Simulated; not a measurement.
# Ni3Mn4, PBE: a self-consistent calculation at fixed positions

Program: an electronic-structure code (development build), plane waves with its own PAW datasets. The cell is a crystal's, with a point defect. It was generated, and needn't be a real material.

## Input

Lengths are in Å, energies in eV and positions fractional. Keys for the starting density, mixing and convergence are left out.

```yaml
crystal:
  lattice:
    - [5.835377, -0.003859, -0.000968]
    - [-0.003859, 5.819534, -0.006345]
    - [-0.000484, -0.003172, 2.923437]
  atoms:
    - { symbol: Ni, position: [0.251579, 0.265328, 0.528501] }
    - { symbol: Ni, position: [0.241247, 0.74631, 0.556183] }
    - { symbol: Ni, position: [0.775199, 0.229354, 0.583306] }
    - { symbol: Mn, position: [0.015875, 0.976706, 0.896391] }
    - { symbol: Mn, position: [0.002164, 0.476292, 0.032366] }
    - { symbol: Mn, position: [0.50134, 0.002037, 0.075209] }
    - { symbol: Mn, position: [0.509023, 0.516491, 0.996929] }
kpoints:
  mp_grid: { grid: [3, 3, 6], shift: [0.0, 0.0, 0.0] }
magnetization:
  spin_polarized: false
scf:
  occupations: { method: fermi_dirac }
  lower_state_search: "off"
hamiltonian:
  pseudopotentials: { kind: paw }
  xc: pbe
basis:
  ecutwfc: 420
```

## Result

- Free energy: -33108.3864 eV per cell, -4729.7695 eV per atom (its zero depends on the PAW datasets)
- Energy extrapolated to zero smearing: -33108.0674 eV per cell
- Valence electrons: 114
- k-points at the start of the run: 28
- Spin: not polarised

Electrons near each atom are the smooth valence density's integral over a sphere (radii in Å: Ni 1.38, Mn 1.40). The spheres may overlap, only waves up to 11 Å⁻¹ are summed, and the values aren't ionic charges.

| Atom | Electrons |
|---|---|
| Ni 1 | 17.81 |
| Ni 2 | 17.93 |
| Ni 3 | 17.81 |
| Mn 4 | 14.61 |
| Mn 5 | 14.52 |
| Mn 6 | 14.37 |
| Mn 7 | 14.32 |

Long-wave Fourier components of the smooth valence density, as its integral over the cell times exp(-iG·r), in electrons:

| h k l | d, Å | Re | Im |
|---|---|---|---|
| 1 0 0 | 5.835 | 3.32 | -17.4 |
| 0 1 0 | 5.819 | 0.24 | -15.2 |
| 1 -1 0 | 4.123 | -15.0 | 4.72 |
| 1 1 0 | 4.118 | 15.3 | -0.38 |
| 0 0 1 | 2.923 | -0.09 | 13.5 |
| 2 0 0 | 2.918 | 0.99 | -0.64 |
| 0 2 0 | 2.910 | 0.09 | 2.11 |
| 0 1 -1 | 2.615 | -5.61 | 8.28 |
| 1 0 -1 | 2.614 | -4.33 | 3.96 |
| 1 0 1 | 2.613 | -2.42 | 22.2 |
| 0 1 1 | 2.610 | 0.30 | 15.4 |
| 2 -1 0 | 2.610 | -5.99 | -12.8 |
| 2 1 0 | 2.607 | 5.75 | 12.4 |
| 1 -2 0 | 2.605 | -8.60 | 5.31 |

This state isn't known to be the ground state.
